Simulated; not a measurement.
# PbTiO3, PBE +U: a self-consistent calculation at fixed positions

Program: an electronic-structure code (development build), plane waves with its own PAW datasets. The cell is strained, with displaced atoms. It was generated, and needn't be a real material.

## Input

Lengths are in Å, energies in eV and positions fractional. Keys for the starting density, mixing and convergence are left out.

```yaml
crystal:
  lattice:
    - [3.930345, -0.033962, -0.017704]
    - [-0.033962, 3.91899, -0.069274]
    - [-0.017704, -0.069274, 3.832222]
  atoms:
    - { symbol: Pb, position: [0.964751, 0.984678, 0.007933] }
    - { symbol: Ti, position: [0.517531, 0.521132, 0.483744] }
    - { symbol: O, position: [0.020179, 0.494968, 0.497874] }
    - { symbol: O, position: [0.514403, 0.974321, 0.48599] }
    - { symbol: O, position: [0.504942, 0.516398, 0.013313] }
kpoints:
  mp_grid: { grid: [5, 5, 5], shift: [0.5, 0.0, 0.5] }
magnetization:
  spin_polarized: true
scf:
  occupations: { method: fermi_dirac }
hamiltonian:
  pseudopotentials: { kind: paw }
  xc: pbe
  hubbard:
    projectors: all-electron-ortho-atomic
    sites:
      - { species: Ti, l: d, u_eff: 4.35 }
      - { species: O, l: p, u_eff: 4.52 }
basis:
  ecutwfc: 420
```

## Result

- Free energy: -16102.5344 eV per cell, -3220.5069 eV per atom (its zero depends on the PAW datasets)
- Energy extrapolated to zero smearing: -16102.5344 eV per cell
- Valence electrons: 44
- k-points at the start of the run: 63
- Spin: collinear, with every site's spin moment under 0.01 μB

Electrons near each atom are the smooth valence density's integral over a sphere (radii in Å: Pb 1.40, Ti 1.40, O 0.95). The spheres may overlap, only waves up to 11 Å⁻¹ are summed, and the values aren't ionic charges.

| Atom | Electrons |
|---|---|
| Pb 1 | 11.80 |
| Ti 2 | 12.24 |
| O 3 | 5.80 |
| O 4 | 5.84 |
| O 5 | 5.85 |

Long-wave Fourier components of the smooth valence density, as the integral over the cell of the density times exp(-iG·r), in electrons:

| h k l | d, Å | Re | Im |
|---|---|---|---|
| 1 0 0 | 3.930 | -4.48 | 2.92 |
| 0 1 0 | 3.917 | -4.34 | 3.22 |
| 0 0 1 | 3.830 | -4.27 | -2.26 |
| 1 -1 0 | 2.799 | 9.34 | 3.13 |
| 0 1 -1 | 2.789 | 8.92 | -0.76 |
| 1 0 -1 | 2.756 | 8.63 | 0.00 |
| 1 1 0 | 2.750 | 8.50 | 0.01 |
| 1 0 1 | 2.730 | 8.92 | 2.07 |
| 0 1 1 | 2.691 | 9.02 | 0.03 |
| 1 -1 1 | 2.280 | 10.7 | -1.49 |
| 1 1 -1 | 2.268 | 10.6 | 3.14 |
| 1 -1 -1 | 2.240 | 10.1 | 0.07 |
| 1 1 1 | 2.201 | 9.97 | 1.59 |
| 2 0 0 | 1.965 | 17.2 | -0.73 |

This state isn't known to be the ground state.
